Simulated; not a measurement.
# Se8Ho4Cu4, BLYP: a self-consistent calculation at fixed positions

Program: an electronic-structure code (development build), plane waves with its own PAW datasets. The cell is a known structure type with other elements put in, then strained and with its atoms displaced. It was generated, and needn't be a real material.

## Input

Lengths are in Å, energies in eV and positions fractional. Keys for the starting density, mixing and convergence are left out.

```yaml
crystal:
  lattice:
    - [13.405086, -0.063403, -0.076409]
    - [-0.018809, 4.0654, -0.004542]
    - [-0.035819, -0.007177, 6.274713]
  atoms:
    - { symbol: Se, position: [0.469061, 0.284167, 0.716858] }
    - { symbol: Se, position: [0.037844, 0.70682, 0.258366] }
    - { symbol: Se, position: [0.963385, 0.250417, 0.721286] }
    - { symbol: Se, position: [0.529461, 0.751358, 0.227453] }
    - { symbol: Ho, position: [0.12847, 0.250717, 0.481781] }
    - { symbol: Ho, position: [0.356047, 0.739662, 0.980528] }
    - { symbol: Ho, position: [0.636079, 0.242679, 0.006158] }
    - { symbol: Ho, position: [0.878357, 0.780604, 0.574915] }
    - { symbol: Cu, position: [0.425479, 0.192842, 0.381572] }
    - { symbol: Cu, position: [0.052419, 0.781008, 0.912087] }
    - { symbol: Cu, position: [0.926724, 0.250778, 0.106736] }
    - { symbol: Cu, position: [0.554728, 0.740785, 0.647563] }
    - { symbol: Se, position: [0.279512, 0.26152, 0.263677] }
    - { symbol: Se, position: [0.211604, 0.718544, 0.751182] }
    - { symbol: Se, position: [0.778777, 0.192332, 0.248227] }
    - { symbol: Se, position: [0.718342, 0.782198, 0.760447] }
kpoints:
  mp_grid: { grid: [2, 5, 3], shift: [0.5, 0.0, 0.5] }
magnetization:
  spin_polarized: false
scf:
  occupations: { method: fermi_dirac }
  lower_state_search: "off"
hamiltonian:
  pseudopotentials: { kind: paw }
  xc: blyp
basis:
  ecutwfc: 420
```

## Result

- Free energy: -115747.9477 eV per cell, -7234.2467 eV per atom (its zero depends on the PAW datasets)
- Energy extrapolated to zero smearing: -115746.6898 eV per cell
- Valence electrons: 288
- k-points at the start of the run: 15
- Spin: not polarised

Electrons near each atom are the smooth valence density's integral over a sphere (radii in Å: Se 1.40, Ho 1.40, Cu 1.40). The spheres may overlap, only waves up to 11 Å⁻¹ are summed, and the values aren't ionic charges.

| Atom | Electrons |
|---|---|
| Se 1 | 15.43 |
| Se 2 | 15.34 |
| Se 3 | 15.50 |
| Se 4 | 15.20 |
| Ho 5 | 19.21 |
| Ho 6 | 19.10 |
| Ho 7 | 19.14 |
| Ho 8 | 19.30 |
| Cu 9 | 18.97 |
| Cu 10 | 18.69 |
| Cu 11 | 18.60 |
| Cu 12 | 18.77 |
| Se 13 | 15.48 |
| Se 14 | 15.32 |
| Se 15 | 15.29 |
| Se 16 | 15.34 |

Long-wave Fourier components of the smooth valence density, as its integral over the cell times exp(-iG·r), in electrons:

| h k l | d, Å | Re | Im |
|---|---|---|---|
| 1 0 0 | 13.404 | 3.27 | -1.22 |
| 2 0 0 | 6.702 | 41.5 | 4.01 |
| 0 0 1 | 6.274 | 2.91 | 7.85 |
| 1 0 -1 | 5.708 | 6.83 | 6.99 |
| 1 0 1 | 5.658 | -10.0 | 8.19 |
| 2 0 -1 | 4.607 | -24.0 | -8.54 |
| 2 0 1 | 4.554 | 12.7 | 0.95 |
| 3 0 0 | 4.468 | 3.31 | 2.36 |
| 0 1 0 | 4.065 | 8.11 | 0.62 |
| 1 -1 0 | 3.900 | -2.25 | 11.5 |
| 1 1 0 | 3.880 | 2.46 | 10.8 |
| 3 0 -1 | 3.659 | 73.5 | 10.9 |
| 3 0 1 | 3.620 | 49.2 | 0.67 |
| 2 -1 0 | 3.490 | -25.3 | 0.09 |

This state isn't known to be the ground state.
